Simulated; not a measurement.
# PbCoO3, a composed functional: a self-consistent calculation at fixed positions

Program: an electronic-structure code (development build), plane waves with its own PAW datasets. The cell is a known structure type with other elements put in, at an estimated volume. It was generated, and needn't be a real material.

## Input

Lengths are in Å, energies in eV and positions fractional. Keys for the starting density, mixing and convergence are left out.

```yaml
crystal:
  lattice:
    - [3.765769, 0.0, 0.0]
    - [0.0, 3.765769, 0.0]
    - [0.0, 0.0, 4.629907]
  atoms:
    - { symbol: Pb, position: [0.0, 0.0, 0.0] }
    - { symbol: Co, position: [0.5, 0.5, 0.5668], spin: 3.0 }
    - { symbol: O, position: [0.5, 0.5, 0.2102] }
    - { symbol: O, position: [0.5, 0.0, 0.6889] }
    - { symbol: O, position: [0.0, 0.5, 0.6889] }
kpoints:
  mp_grid: { grid: [5, 5, 4], shift: [0, 0, 0] }
magnetization:
  spin_polarized: true
scf:
  occupations: { method: fermi_dirac, width: 0.0512 }
hamiltonian:
  pseudopotentials: { kind: paw }
  xc:
    exchange: pbe
    correlation: pbe
    exx: { coeff: 0.246, omega: 0.292 }
basis:
  ecutwfc: 420
```

## Result

- Free energy: -18732.2499 eV per cell, -3746.4500 eV per atom (its zero depends on the PAW datasets)
- Energy extrapolated to zero smearing: -18732.2429 eV per cell
- Valence electrons: 49
- k-points at the start of the run: 18
- Spin: collinear
- Total spin moment of the cell: about 3.1 μB

Electrons near each atom are the smooth valence density's integral over a sphere (radii in Å: Pb 1.40, Co 1.39, O 0.95). The spheres may overlap, only waves up to 11 Å⁻¹ are summed, and the values aren't ionic charges. The spin moments are the program's own, from other spheres that don't overlap.

| Atom | Electrons | Spin moment, μB |
|---|---|---|
| Pb 1 | 11.91 | -0.02 |
| Co 2 | 17.66 | 2.38 |
| O 3 | 5.68 | 0.45 |
| O 4 | 5.67 | -0.09 |
| O 5 | 5.67 | -0.09 |

Long-wave Fourier components of the smooth valence density, as the integral over the cell of the density times exp(-iG·r), in electrons:

| h k l | d, Å | Re | Im |
|---|---|---|---|
| 0 0 1 | 4.630 | -5.67 | 10.6 |
| 0 1 0 | 3.766 | -9.47 | 0.00 |
| 1 0 0 | 3.766 | -9.47 | 0.00 |
| 0 1 1 | 2.921 | 17.3 | -0.69 |
| 0 1 -1 | 2.921 | 17.3 | 0.69 |
| 1 0 1 | 2.921 | 17.3 | -0.69 |
| 1 0 -1 | 2.921 | 17.3 | 0.69 |
| 1 1 0 | 2.663 | 13.9 | 0.00 |
| 1 -1 0 | 2.663 | 13.9 | 0.00 |
| 0 0 2 | 2.315 | 4.25 | -14.7 |
| 1 1 1 | 2.308 | -0.65 | -5.92 |
| 1 1 -1 | 2.308 | -0.65 | 5.92 |
| 1 -1 1 | 2.308 | -0.65 | -5.92 |
| 1 -1 -1 | 2.308 | -0.65 | 5.92 |

This state isn't known to be the ground state. A hybrid can settle in a wrong state on a partly filled d or f shell, so these values are doubtful.
